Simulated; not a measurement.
# BiAgRb2Cl6, a composed functional: a self-consistent calculation at fixed positions

Program: an electronic-structure code (development build), plane waves with its own PAW datasets. The cell is a known structure type with other elements put in, then strained and with its atoms displaced. It was generated, and needn't be a real material.

## Input

Lengths are in Å, energies in eV and positions fractional. Keys for the starting density, mixing and convergence are left out.

```yaml
crystal:
  lattice:
    - [0.037697, 5.364895, 5.37069]
    - [5.358541, 0.0223, 5.386088]
    - [5.394141, 5.415893, -0.0133]
  atoms:
    - { symbol: Bi, position: [0.006591, 0.002064, 0.994012] }
    - { symbol: Ag, position: [0.502736, 0.500603, 0.493948] }
    - { symbol: Rb, position: [0.75047, 0.740832, 0.75304] }
    - { symbol: Rb, position: [0.262329, 0.251506, 0.242896] }
    - { symbol: Cl, position: [0.759537, 0.751267, 0.225262] }
    - { symbol: Cl, position: [0.244686, 0.258628, 0.755963] }
    - { symbol: Cl, position: [0.261203, 0.751691, 0.752927] }
    - { symbol: Cl, position: [0.749439, 0.254431, 0.241194] }
    - { symbol: Cl, position: [0.754345, 0.249517, 0.748018] }
    - { symbol: Cl, position: [0.250324, 0.752549, 0.241252] }
kpoints:
  mp_grid: { grid: [3, 3, 3], shift: [0.0, 0.0, 0.0] }
magnetization:
  spin_polarized: false
scf:
  occupations: { method: fermi_dirac }
  lower_state_search: "off"
hamiltonian:
  pseudopotentials: { kind: paw }
  xc: { exchange: { rpw86: 0.86, rpbe: 0.14 }, correlation: lda }
basis:
  ecutwfc: 420
```

## Result

- Free energy: -33622.5982 eV per cell, -3362.2598 eV per atom (its zero depends on the PAW datasets)
- Energy extrapolated to zero smearing: -33622.5982 eV per cell
- Valence electrons: 94
- k-points at the start of the run: 14
- Spin: not polarised

Electrons near each atom are the smooth valence density's integral over a sphere (radii in Å: Bi 1.40, Ag 1.40, Rb 1.40, Cl 1.28). The spheres may overlap, only waves up to 11 Å⁻¹ are summed, and the values aren't ionic charges.

| Atom | Electrons |
|---|---|
| Bi 1 | 12.62 |
| Ag 2 | 17.88 |
| Rb 3 | 7.41 |
| Rb 4 | 7.41 |
| Cl 5 | 6.24 |
| Cl 6 | 6.25 |
| Cl 7 | 6.26 |
| Cl 8 | 6.25 |
| Cl 9 | 6.25 |
| Cl 10 | 6.25 |

Long-wave Fourier components of the smooth valence density, as its integral over the cell times exp(-iG·r), in electrons:

| h k l | d, Å | Re | Im |
|---|---|---|---|
| 0 0 1 | 6.244 | -2.33 | -0.09 |
| 1 1 1 | 6.223 | -3.92 | -0.52 |
| 0 1 0 | 6.189 | -5.43 | -0.11 |
| 1 0 0 | 6.165 | -4.95 | -0.16 |
| 1 1 0 | 5.385 | 26.3 | -1.10 |
| 1 0 1 | 5.379 | 26.2 | 0.80 |
| 0 1 1 | 5.357 | 26.1 | 1.00 |
| 1 1 2 | 3.822 | 25.3 | 1.49 |
| 0 1 -1 | 3.816 | 25.4 | -0.11 |
| 1 2 1 | 3.799 | 25.4 | 0.83 |
| 1 0 -1 | 3.797 | 25.4 | -1.42 |
| 2 1 1 | 3.796 | 25.2 | -1.64 |
| 1 -1 0 | 3.770 | 25.2 | -0.77 |
| 1 0 2 | 3.260 | -3.56 | -0.40 |

This state isn't known to be the ground state.
